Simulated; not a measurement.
# PbVO3, PBE: a self-consistent calculation at fixed positions

Program: an electronic-structure code (development build), plane waves with its own PAW datasets. The cell is strained, with displaced atoms. It was generated, and needn't be a real material.

## Input

Lengths are in Å, energies in eV and positions fractional. Keys for the starting density, mixing and convergence are left out.

```yaml
crystal:
  lattice:
    - [3.844947, -0.000399, 0.00307]
    - [-0.000399, 3.84621, 0.003202]
    - [0.003775, 0.003937, 4.717694]
  atoms:
    - { symbol: Pb, position: [0.965693, 0.994363, 0.999006] }
    - { symbol: V, position: [0.520583, 0.532351, 0.537999] }
    - { symbol: O, position: [0.465874, 0.485685, 0.193958] }
    - { symbol: O, position: [0.494798, 0.991746, 0.697958] }
    - { symbol: O, position: [0.014198, 0.499792, 0.672323] }
kpoints:
  mp_grid: { grid: [5, 5, 4], shift: [0.0, 0.0, 0.5] }
magnetization:
  spin_polarized: false
scf:
  occupations: { method: fermi_dirac }
  lower_state_search: "off"
hamiltonian:
  pseudopotentials: { kind: paw }
  xc: pbe
basis:
  ecutwfc: 420
```

## Result

- Free energy: -16522.5330 eV per cell, -3304.5066 eV per atom (its zero depends on the PAW datasets)
- Energy extrapolated to zero smearing: -16522.4698 eV per cell
- Valence electrons: 45
- k-points at the start of the run: 50
- Spin: not polarised

Electrons near each atom are the smooth valence density's integral over a sphere (radii in Å: Pb 1.40, V 1.40, O 0.95). The spheres may overlap, only waves up to 11 Å⁻¹ are summed, and the values aren't ionic charges.

| Atom | Electrons |
|---|---|
| Pb 1 | 11.89 |
| V 2 | 13.33 |
| O 3 | 5.71 |
| O 4 | 5.66 |
| O 5 | 5.64 |

Long-wave Fourier components of the smooth valence density, as the integral over the cell of the density times exp(-iG·r), in electrons:

| h k l | d, Å | Re | Im |
|---|---|---|---|
| 0 0 1 | 4.718 | -2.18 | 7.33 |
| 0 1 0 | 3.846 | -5.11 | 2.06 |
| 1 0 0 | 3.845 | -5.34 | 1.48 |
| 0 1 1 | 2.983 | 13.4 | 1.03 |
| 1 0 1 | 2.983 | 12.3 | 2.36 |
| 0 1 -1 | 2.979 | 15.3 | -4.13 |
| 1 0 -1 | 2.978 | 13.6 | -1.43 |
| 1 -1 0 | 2.720 | 9.99 | 2.76 |
| 1 1 0 | 2.719 | 9.33 | 0.42 |
| 0 0 2 | 2.359 | 3.84 | -10.8 |
| 1 1 1 | 2.358 | 4.86 | -4.69 |
| 1 -1 -1 | 2.356 | 3.13 | 9.09 |
| 1 -1 1 | 2.356 | 3.00 | -8.12 |
| 1 1 -1 | 2.353 | 1.71 | 12.4 |

This state isn't known to be the ground state.
